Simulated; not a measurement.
# HgSb4SnRb2, a composed functional: a self-consistent calculation at fixed positions

Program: an electronic-structure code (development build), plane waves with its own PAW datasets. The cell is a known structure type with other elements put in, at an estimated volume. It was generated, and needn't be a real material.

## Input

Lengths are in Å, energies in eV and positions fractional. Keys for the starting density, mixing and convergence are left out.

```yaml
crystal:
  lattice:
    - [-4.240073, 4.240073, 3.556612]
    - [4.240073, -4.240073, 3.556612]
    - [4.240073, 4.240073, -3.556612]
  atoms:
    - { symbol: Hg, position: [0.0, 0.0, 0.0] }
    - { symbol: Sb, position: [0.4297, 0.4297, 0.3422] }
    - { symbol: Sb, position: [0.5703, 0.9125, 0.0] }
    - { symbol: Sb, position: [0.0875, 0.0875, 0.6578] }
    - { symbol: Sb, position: [0.9125, 0.5703, 0.0] }
    - { symbol: Sn, position: [0.5, 0.5, 0.0] }
    - { symbol: Rb, position: [0.0, 0.5, 0.5] }
    - { symbol: Rb, position: [0.5, 0.0, 0.5] }
kpoints:
  mp_grid: { grid: [2, 2, 2], shift: [0, 0, 0] }
magnetization:
  spin_polarized: false
scf:
  occupations: { method: fermi_dirac, width: 0.1233 }
hamiltonian:
  pseudopotentials: { kind: paw }
  xc:
    exchange: pbe
    correlation: pbe
    exx: { coeff: 0.233, omega: 0.21 }
basis:
  ecutwfc: 420
```

## Result

The hybrid ran on the mesh above. Its free energy and density were then corrected to a 4×4×3 mesh, by adding the change that a PBE run showed between the two meshes.

- Free energy: -52336.3914 eV per cell, -6542.0489 eV per atom (its zero depends on the PAW datasets)
- Valence electrons: 112
- k-points at the start of the run: 4
- Spin: not polarised

Electrons near each atom are the smooth valence density's integral over a sphere (radii in Å: Hg 1.40, Sb 1.40, Sn 1.40, Rb 1.40). The spheres may overlap, only waves up to 11 Å⁻¹ are summed, and the values aren't ionic charges.

| Atom | Electrons |
|---|---|
| Hg 1 | 18.70 |
| Sb 2 | 13.10 |
| Sb 3 | 13.10 |
| Sb 4 | 13.10 |
| Sb 5 | 13.10 |
| Sn 6 | 12.45 |
| Rb 7 | 7.51 |
| Rb 8 | 7.51 |

Long-wave Fourier components of the smooth valence density, as its integral over the cell times exp(-iG·r), in electrons:

| h k l | d, Å | Re | Im |
|---|---|---|---|
| 0 0 1 | 5.996 | 26.8 | 0.00 |
| 1 -1 0 | 5.996 | 26.8 | 0.00 |
| 0 1 0 | 5.450 | 4.29 | 0.00 |
| 0 1 -1 | 5.450 | 4.29 | 0.00 |
| 1 0 0 | 5.450 | 4.29 | 0.00 |
| 1 0 -1 | 5.450 | 4.29 | 0.00 |
| 1 -1 1 | 4.240 | 13.0 | 0.00 |
| 1 -1 -1 | 4.240 | 13.0 | 0.00 |
| 1 1 -1 | 3.557 | -6.80 | 0.00 |
| 0 1 1 | 3.346 | 5.22 | 28.4 |
| 0 1 -2 | 3.346 | 5.22 | 28.4 |
| 1 0 1 | 3.346 | 5.22 | 28.4 |
| 1 0 -2 | 3.346 | 5.22 | 28.4 |
| 1 -2 0 | 3.346 | 5.22 | 28.4 |

This state isn't known to be the ground state.
